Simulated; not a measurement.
# RbO, a composed functional: a self-consistent calculation at fixed positions

Program: an electronic-structure code (development build), plane waves with its own PAW datasets. The cell is a known structure type with other elements put in, then strained and with its atoms displaced. It was generated, and needn't be a real material.

## Input

Lengths are in Å, energies in eV and positions fractional. Keys for the starting density, mixing and convergence are left out.

```yaml
crystal:
  lattice:
    - [-0.030407, 3.134065, 3.097158]
    - [3.123411, 0.039019, 3.027732]
    - [3.172022, 3.113251, -0.009593]
  atoms:
    - { symbol: Rb, position: [0.006644, 0.030156, 0.971053] }
    - { symbol: O, position: [0.471794, 0.521396, 0.522828] }
kpoints:
  mp_grid: { grid: [5, 5, 5], shift: [0.5, 0.5, 0.0] }
magnetization:
  spin_polarized: false
scf:
  occupations: { method: gaussian, width: 0.0451 }
  lower_state_search: "off"
hamiltonian:
  pseudopotentials: { kind: paw }
  xc:
    exchange: { pbe: { weight: 1.0, kappa: 0.887, mu: 0.1784 } }
    correlation: lyp
basis:
  ecutwfc: 420
```

## Result

- Free energy: -3807.3531 eV per cell, -1903.6765 eV per atom (its zero depends on the PAW datasets)
- Energy extrapolated to zero smearing: -3807.3446 eV per cell
- Valence electrons: 15
- k-points at the start of the run: 63
- Spin: not polarised

Electrons near each atom are the smooth valence density's integral over a sphere (radii in Å: Rb 1.40, O 0.95). The spheres may overlap, only waves up to 11 Å⁻¹ are summed, and the values aren't ionic charges.

| Atom | Electrons |
|---|---|
| Rb 1 | 7.43 |
| O 2 | 5.30 |

Long-wave Fourier components of the smooth valence density, as its integral over the cell times exp(-iG·r), in electrons:

| h k l | d, Å | Re | Im |
|---|---|---|---|
| 1 0 0 | 3.639 | 0.23 | -1.09 |
| 0 0 1 | 3.605 | 0.11 | 1.63 |
| 1 1 1 | 3.592 | 0.15 | 0.25 |
| 0 1 0 | 3.531 | 0.05 | -0.28 |
| 0 1 1 | 3.162 | 8.91 | -1.31 |
| 1 0 1 | 3.104 | 8.89 | 0.76 |
| 1 1 0 | 3.066 | 8.72 | -0.79 |
| 1 0 -1 | 2.230 | 5.56 | 0.51 |
| 1 1 2 | 2.222 | 5.64 | -0.48 |
| 1 -1 0 | 2.208 | 5.51 | 1.36 |
| 2 1 1 | 2.203 | 5.65 | 0.04 |
| 1 2 1 | 2.174 | 5.39 | -1.30 |
| 0 1 -1 | 2.160 | 5.33 | -0.79 |
| 1 -1 -1 | 1.912 | -0.82 | -1.24 |

This state isn't known to be the ground state.
